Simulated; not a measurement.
# Ce2N2, r2SCAN: a self-consistent calculation at fixed positions

Program: an electronic-structure code (development build), plane waves with its own PAW datasets. The cell is a known structure type with other elements put in, at an estimated volume. It was generated, and needn't be a real material.

## Input

Lengths are in Å, energies in eV and positions fractional. Keys for the starting density, mixing and convergence are left out.

```yaml
crystal:
  lattice:
    - [2.48916398, 2.48916398, 0.0]
    - [-2.48916398, 2.48916398, 0.0]
    - [0.0, 0.0, 4.97832797]
  atoms:
    - { symbol: Ce, position: [0.0, 0.0, 0.0], spin: -0.33 }
    - { symbol: Ce, position: [0.5, 0.5, 0.5], spin: -0.33 }
    - { symbol: "N", position: [0.0, 0.0, 0.5] }
    - { symbol: "N", position: [0.5, 0.5, 0.0] }
kpoints:
  mp_grid: { grid: [5, 5, 4], shift: [0.5, 0.5, 0.0] }
magnetization:
  spin_polarized: true
scf:
  occupations: { method: fermi_dirac, width: 0.0134 }
  lower_state_search: "off"
hamiltonian:
  pseudopotentials: { kind: paw }
  xc: r2scan
basis:
  ecutwfc: 500
```

## Result

- Free energy: -13955.7317 eV per cell, -3488.9329 eV per atom (its zero depends on the PAW datasets)
- Valence electrons: 34
- Spin: collinear
- Total spin moment of the cell: about -0.8 μB

Electrons near each atom are the smooth valence density's integral over a sphere (radii in Å: Ce 1.40, N 1.02). The spheres may overlap, only waves up to 11 Å⁻¹ are summed, and the values aren't ionic charges. The spin moments are the program's own, from other spheres that don't overlap.

| Atom | Electrons | Spin moment, μB |
|---|---|---|
| Ce 1 | 9.48 | -0.34 |
| Ce 2 | 9.48 | -0.34 |
| N 3 | 4.89 | 0.03 |
| N 4 | 4.89 | 0.03 |

Long-wave Fourier components of the smooth valence density, as its integral over the cell times exp(-iG·r), in electrons:

| h k l | d, Å | Re | Im |
|---|---|---|---|
| 0 1 1 | 2.874 | 1.65 | 0.00 |
| 0 1 -1 | 2.874 | 1.65 | 0.00 |
| 1 0 1 | 2.874 | 1.65 | 0.00 |
| 1 0 -1 | 2.874 | 1.65 | 0.00 |
| 0 0 2 | 2.489 | 12.0 | 0.00 |
| 1 1 0 | 2.489 | 12.0 | 0.00 |
| 1 -1 0 | 2.489 | 12.0 | 0.00 |
| 1 1 2 | 1.760 | 4.30 | 0.00 |
| 1 1 -2 | 1.760 | 4.30 | 0.00 |
| 1 -1 2 | 1.760 | 4.30 | 0.00 |
| 1 -1 -2 | 1.760 | 4.30 | 0.00 |
| 0 2 0 | 1.760 | 4.30 | 0.00 |
| 2 0 0 | 1.760 | 4.30 | 0.00 |
| 0 1 3 | 1.501 | -2.42 | 0.00 |

This state isn't known to be the ground state. An open f shell has many self-consistent states, and a run often ends in a higher one.
